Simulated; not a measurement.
# Al3As3Li2B2O4, r2SCAN: a self-consistent calculation at fixed positions

Program: an electronic-structure code (development build), plane waves with its own PAW datasets. The cell is a stack of two films. It was generated, and needn't be a real material.

## Input

Lengths are in Å, energies in eV and positions fractional. Keys for the starting density, mixing and convergence are left out.

```yaml
crystal:
  lattice:
    - [4.146628, 0.003529, 0.020662]
    - [2.070155, -3.752615, 0.00166]
    - [0.066666, 0.03125, 13.42101]
  atoms:
    - { symbol: Al, position: [0.425562, 0.427094, 0.092749] }
    - { symbol: Al, position: [0.796277, 0.722373, 0.302628] }
    - { symbol: Al, position: [0.124431, 0.067325, 0.541265] }
    - { symbol: As, position: [0.775788, 0.75327, 0.131759] }
    - { symbol: As, position: [0.11843, 0.048275, 0.36919] }
    - { symbol: As, position: [0.428656, 0.44892, 0.587635] }
    - { symbol: Li, position: [0.936683, 0.015491, 0.84231] }
    - { symbol: Li, position: [0.643253, 0.672119, 0.905567] }
    - { symbol: B, position: [0.328765, 0.306571, 0.984141] }
    - { symbol: B, position: [0.224286, 0.3885, 0.760743] }
    - { symbol: O, position: [0.868022, 0.671747, 0.763117] }
    - { symbol: O, position: [0.295711, 0.080028, 0.723538] }
    - { symbol: O, position: [0.169528, 0.07653, 0.97036] }
    - { symbol: O, position: [0.404965, 0.392431, 0.870484] }
kpoints:
  mp_grid: { grid: [5, 5, 2], shift: [0.0, 0.0, 0.5] }
magnetization:
  spin_polarized: false
scf:
  occupations: { method: fermi_dirac, width: 0.0911 }
  lower_state_search: "off"
hamiltonian:
  pseudopotentials: { kind: paw }
  xc: r2scan
basis:
  ecutwfc: 500
```

## Result

- Free energy: -19213.6144 eV per cell, -1372.4010 eV per atom (its zero depends on the PAW datasets)
- Energy extrapolated to zero smearing: -19213.5543 eV per cell
- Valence electrons: 90
- k-points at the start of the run: 25
- Spin: not polarised

Electrons near each atom are the smooth valence density's integral over a sphere (radii in Å: Al 1.40, As 1.40, Li 1.40, B 1.15, O 0.95). The spheres may overlap, only waves up to 11 Å⁻¹ are summed, and the values aren't ionic charges.

| Atom | Electrons |
|---|---|
| Al 1 | 2.71 |
| Al 2 | 2.08 |
| Al 3 | 2.16 |
| As 4 | 14.37 |
| As 5 | 14.25 |
| As 6 | 14.00 |
| Li 7 | 3.26 |
| Li 8 | 3.12 |
| B 9 | 3.79 |
| B 10 | 4.83 |
| O 11 | 5.80 |
| O 12 | 5.82 |
| O 13 | 5.77 |
| O 14 | 5.78 |

Long-wave Fourier components of the smooth valence density, as its integral over the cell times exp(-iG·r), in electrons:

| h k l | d, Å | Re | Im |
|---|---|---|---|
| 0 0 1 | 13.420 | 2.66 | 7.10 |
| 0 0 2 | 6.710 | -1.08 | -1.42 |
| 0 0 3 | 4.473 | 1.32 | -5.14 |
| 0 1 0 | 3.754 | 2.13 | 0.15 |
| 1 0 0 | 3.632 | 0.52 | -10.3 |
| 1 1 0 | 3.627 | -5.32 | -1.49 |
| 0 1 -1 | 3.620 | -8.38 | 21.7 |
| 0 1 1 | 3.611 | 10.1 | -4.19 |
| 1 0 1 | 3.516 | 11.5 | 0.05 |
| 1 1 1 | 3.507 | -26.5 | 3.28 |
| 1 0 -1 | 3.497 | -7.36 | 23.3 |
| 1 1 -1 | 3.496 | -7.10 | 0.27 |
| 0 0 4 | 3.355 | -20.5 | -6.19 |
| 0 1 -2 | 3.283 | -14.6 | -23.0 |

This state isn't known to be the ground state.
